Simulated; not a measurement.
# Se8Zn8, r2SCAN: a self-consistent calculation at fixed positions

Program: an electronic-structure code (development build), plane waves with its own PAW datasets. The cell is a slab in vacuum. It was generated, and needn't be a real material.

## Input

Lengths are in Å, energies in eV and positions fractional. Keys for the starting density, mixing and convergence are left out.

```yaml
crystal:
  lattice:
    - [3.83129, 0.0, 0.0]
    - [-2.175884, 3.362704, 0.0]
    - [0.0, 0.0, 40.26379072]
  atoms:
    - { symbol: Se, position: [0.873683, 0.130855, 0.21110779] }
    - { symbol: Se, position: [0.499679, 0.413652, 0.28707395] }
    - { symbol: Se, position: [0.273604, 0.782352, 0.36641308] }
    - { symbol: Se, position: [0.994757, 0.054952, 0.45632138] }
    - { symbol: Se, position: [0.574803, 0.391638, 0.52666815] }
    - { symbol: Se, position: [0.347857, 0.764719, 0.61141017] }
    - { symbol: Se, position: [0.119787, 0.140289, 0.68577366] }
    - { symbol: Se, position: [0.735423, 0.432159, 0.7669856] }
    - { symbol: Zn, position: [0.59764, 0.451935, 0.22912413] }
    - { symbol: Zn, position: [0.221897, 0.669446, 0.31293597] }
    - { symbol: Zn, position: [0.955079, 0.093345, 0.38684827] }
    - { symbol: Zn, position: [0.603876, 0.449052, 0.47493452] }
    - { symbol: Zn, position: [0.367512, 0.732137, 0.55401309] }
    - { symbol: Zn, position: [0.026052, 0.094905, 0.63205514] }
    - { symbol: Zn, position: [0.727492, 0.425349, 0.70707388] }
    - { symbol: Zn, position: [0.361755, 0.639571, 0.78889221] }
kpoints:
  mp_grid: { grid: [6, 5, 1], shift: [0.5, 0.5, 0.0] }
magnetization:
  spin_polarized: false
scf:
  occupations: { method: gaussian, width: 0.02 }
  lower_state_search: "off"
hamiltonian:
  pseudopotentials: { kind: paw }
  xc: r2scan
efield:
  axis: 3
  dipole_correction: true
basis:
  ecutwfc: 500
```

## Result

- Free energy: -70436.4326 eV per cell, -4402.2770 eV per atom (its zero depends on the PAW datasets)
- Energy extrapolated to zero smearing: -70436.4312 eV per cell
- Valence electrons: 224
- k-points at the start of the run: 15
- Spin: not polarised

Electrons near each atom are the smooth valence density's integral over a sphere (radii in Å: Se 1.40, Zn 1.40). The spheres may overlap, only waves up to 11 Å⁻¹ are summed, and the values aren't ionic charges.

| Atom | Electrons |
|---|---|
| Se 1 | 15.19 |
| Se 2 | 15.35 |
| Se 3 | 15.41 |
| Se 4 | 15.41 |
| Se 5 | 15.47 |
| Se 6 | 15.34 |
| Se 7 | 15.50 |
| Se 8 | 15.34 |
| Zn 9 | 11.64 |
| Zn 10 | 11.74 |
| Zn 11 | 11.35 |
| Zn 12 | 12.17 |
| Zn 13 | 11.45 |
| Zn 14 | 11.74 |
| Zn 15 | 11.61 |
| Zn 16 | 11.40 |

Long-wave Fourier components of the smooth valence density, as its integral over the cell times exp(-iG·r), in electrons:

| h k l | d, Å | Re | Im |
|---|---|---|---|
| 0 0 1 | 40.264 | -102 | -0.38 |
| 0 0 2 | 20.132 | -44.3 | -4.26 |
| 0 0 3 | 13.421 | 11.5 | 3.96 |
| 0 0 4 | 10.066 | 31.8 | 0.94 |
| 0 0 5 | 8.053 | 8.69 | -0.40 |
| 0 0 6 | 6.711 | -1.41 | -0.26 |
| 0 0 7 | 5.752 | -35.7 | -3.76 |
| 0 0 8 | 5.033 | 1.68 | 4.51 |
| 0 0 9 | 4.474 | 18.3 | -5.98 |
| 0 0 10 | 4.026 | 23.4 | 13.1 |
| 0 0 11 | 3.660 | 1.28 | -7.95 |
| 1 -1 0 | 3.437 | 16.9 | 0.90 |
| 1 -1 1 | 3.425 | -4.50 | -4.35 |
| 1 -1 -1 | 3.425 | -19.6 | 5.24 |

This state isn't known to be the ground state.
